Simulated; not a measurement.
# Pd10B4H, r2SCAN: a self-consistent calculation at fixed positions

Program: an electronic-structure code (development build), plane waves with its own PAW datasets. The cell is a crystal's, with a point defect. It was generated, and needn't be a real material.

## Input

Lengths are in Å, energies in eV and positions fractional. Keys for the starting density, mixing and convergence are left out.

```yaml
crystal:
  lattice:
    - [0.011693, 5.03753, -0.008756]
    - [6.462142, -2.503675, 0.023494]
    - [0.663485, 0.01119, -5.483106]
  atoms:
    - { symbol: Pd, position: [0.778253, 0.422135, 0.69447] }
    - { symbol: Pd, position: [0.334506, 0.576918, 0.811988] }
    - { symbol: Pd, position: [0.218619, 0.570646, 0.292844] }
    - { symbol: Pd, position: [0.633741, 0.418405, 0.183883] }
    - { symbol: Pd, position: [0.172083, 0.17037, 0.572621] }
    - { symbol: Pd, position: [0.998668, 0.813528, 0.922502] }
    - { symbol: Pd, position: [0.816679, 0.826468, 0.426515] }
    - { symbol: Pd, position: [0.993483, 0.207698, 0.056947] }
    - { symbol: B, position: [0.396578, 0.208024, 0.897694] }
    - { symbol: B, position: [0.201813, 0.797688, 0.589263] }
    - { symbol: B, position: [0.586357, 0.790224, 0.067323] }
    - { symbol: B, position: [0.78359, 0.195618, 0.44144] }
    - { symbol: Pd, position: [0.582382, 0.014991, 0.731589] }
    - { symbol: Pd, position: [0.412184, 0.007488, 0.247847] }
    - { symbol: H, position: [0.649787, 0.221336, 0.918026] }
kpoints:
  mp_grid: { grid: [4, 3, 4], shift: [0.0, 0.5, 0.5] }
magnetization:
  spin_polarized: false
scf:
  occupations: { method: fermi_dirac }
  lower_state_search: "off"
hamiltonian:
  pseudopotentials: { kind: paw }
  xc: r2scan
basis:
  ecutwfc: 500
```

## Result

- Free energy: -70500.6872 eV per cell, -4700.0458 eV per atom (its zero depends on the PAW datasets)
- Energy extrapolated to zero smearing: -70500.6069 eV per cell
- Valence electrons: 193
- k-points at the start of the run: 24
- Spin: not polarised

Electrons near each atom are the smooth valence density's integral over a sphere (radii in Å: Pd 1.40, B 1.15, H 0.66). The spheres may overlap, only waves up to 11 Å⁻¹ are summed, and the values aren't ionic charges.

| Atom | Electrons |
|---|---|
| Pd 1 | 17.61 |
| Pd 2 | 17.48 |
| Pd 3 | 17.38 |
| Pd 4 | 17.43 |
| Pd 5 | 17.57 |
| Pd 6 | 17.48 |
| Pd 7 | 17.42 |
| Pd 8 | 17.47 |
| B 9 | 3.20 |
| B 10 | 2.88 |
| B 11 | 2.77 |
| B 12 | 3.03 |
| Pd 13 | 17.97 |
| Pd 14 | 17.65 |
| H 15 | 0.86 |

Long-wave Fourier components of the smooth valence density, as its integral over the cell times exp(-iG·r), in electrons:

| h k l | d, Å | Re | Im |
|---|---|---|---|
| 0 1 0 | 6.423 | 3.64 | -4.73 |
| 0 0 1 | 5.485 | 2.15 | 2.64 |
| 1 0 0 | 4.697 | 2.47 | -0.47 |
| 1 -1 0 | 4.683 | -3.83 | -0.48 |
| 0 1 1 | 4.436 | -6.31 | 0.59 |
| 0 1 -1 | 3.949 | -8.21 | -2.85 |
| 1 0 1 | 3.652 | -2.02 | 1.40 |
| 1 -1 -1 | 3.633 | -2.16 | 2.57 |
| 1 -1 1 | 3.494 | -9.43 | -1.59 |
| 1 0 -1 | 3.489 | 9.49 | -4.66 |
| 1 1 0 | 3.269 | 3.33 | 3.48 |
| 1 -2 0 | 3.256 | 3.39 | -7.05 |
| 0 2 0 | 3.212 | 13.8 | -0.48 |
| 1 1 1 | 2.929 | 21.0 | 2.28 |

This state isn't known to be the ground state.
